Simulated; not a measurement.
# CdP2, PBEsol: a self-consistent calculation at fixed positions

Program: an electronic-structure code (development build), plane waves with its own PAW datasets. The cell is a known structure type with other elements put in, then strained and with its atoms displaced. It was generated, and needn't be a real material.

## Input

Lengths are in Å, energies in eV and positions fractional. Keys for the starting density, mixing and convergence are left out.

```yaml
crystal:
  lattice:
    - [1.904026, 2.934988, -0.017922]
    - [-1.641927, 2.783665, 0.005273]
    - [-0.123911, -1.917721, 5.564819]
  atoms:
    - { symbol: Cd, position: [0.962373, 0.030475, 0.006631] }
    - { symbol: P, position: [0.182617, 0.251479, 0.740149] }
    - { symbol: P, position: [0.684133, 0.79069, 0.238725] }
kpoints:
  mp_grid: { grid: [6, 6, 3], shift: [0.5, 0.5, 0.5] }
magnetization:
  spin_polarized: false
scf:
  occupations: { method: fermi_dirac }
  lower_state_search: "off"
hamiltonian:
  pseudopotentials: { kind: paw }
  xc: pbesol
basis:
  ecutwfc: 420
```

## Result

- Free energy: -9660.7677 eV per cell, -3220.2559 eV per atom (its zero depends on the PAW datasets)
- Energy extrapolated to zero smearing: -9660.7437 eV per cell
- Valence electrons: 30
- k-points at the start of the run: 54
- Spin: not polarised

Electrons near each atom are the smooth valence density's integral over a sphere (radii in Å: Cd 1.40, P 1.39). The spheres may overlap, only waves up to 11 Å⁻¹ are summed, and the values aren't ionic charges.

| Atom | Electrons |
|---|---|
| Cd 1 | 19.48 |
| P 2 | 4.33 |
| P 3 | 4.52 |

Long-wave Fourier components of the smooth valence density, as its integral over the cell times exp(-iG·r), in electrons:

| h k l | d, Å | Re | Im |
|---|---|---|---|
| 0 0 1 | 5.560 | 17.5 | -0.73 |
| 1 0 0 | 3.070 | 13.2 | 3.21 |
| 1 0 -1 | 2.944 | 9.64 | 2.50 |
| 0 1 0 | 2.854 | 13.1 | -2.49 |
| 1 1 -1 | 2.812 | 12.4 | 0.99 |
| 0 0 2 | 2.780 | 9.86 | -1.44 |
| 0 1 -1 | 2.725 | 9.75 | -1.34 |
| 1 1 0 | 2.695 | 9.92 | -0.17 |
| 1 0 1 | 2.488 | 13.1 | 3.16 |
| 0 1 1 | 2.386 | 12.5 | -2.70 |
| 1 1 -2 | 2.357 | 12.5 | 1.64 |
| 1 0 -2 | 2.298 | 10.1 | 3.32 |
| 0 1 -2 | 2.176 | 9.84 | -1.04 |
| 1 1 1 | 2.164 | 10.1 | 0.04 |

This state isn't known to be the ground state.
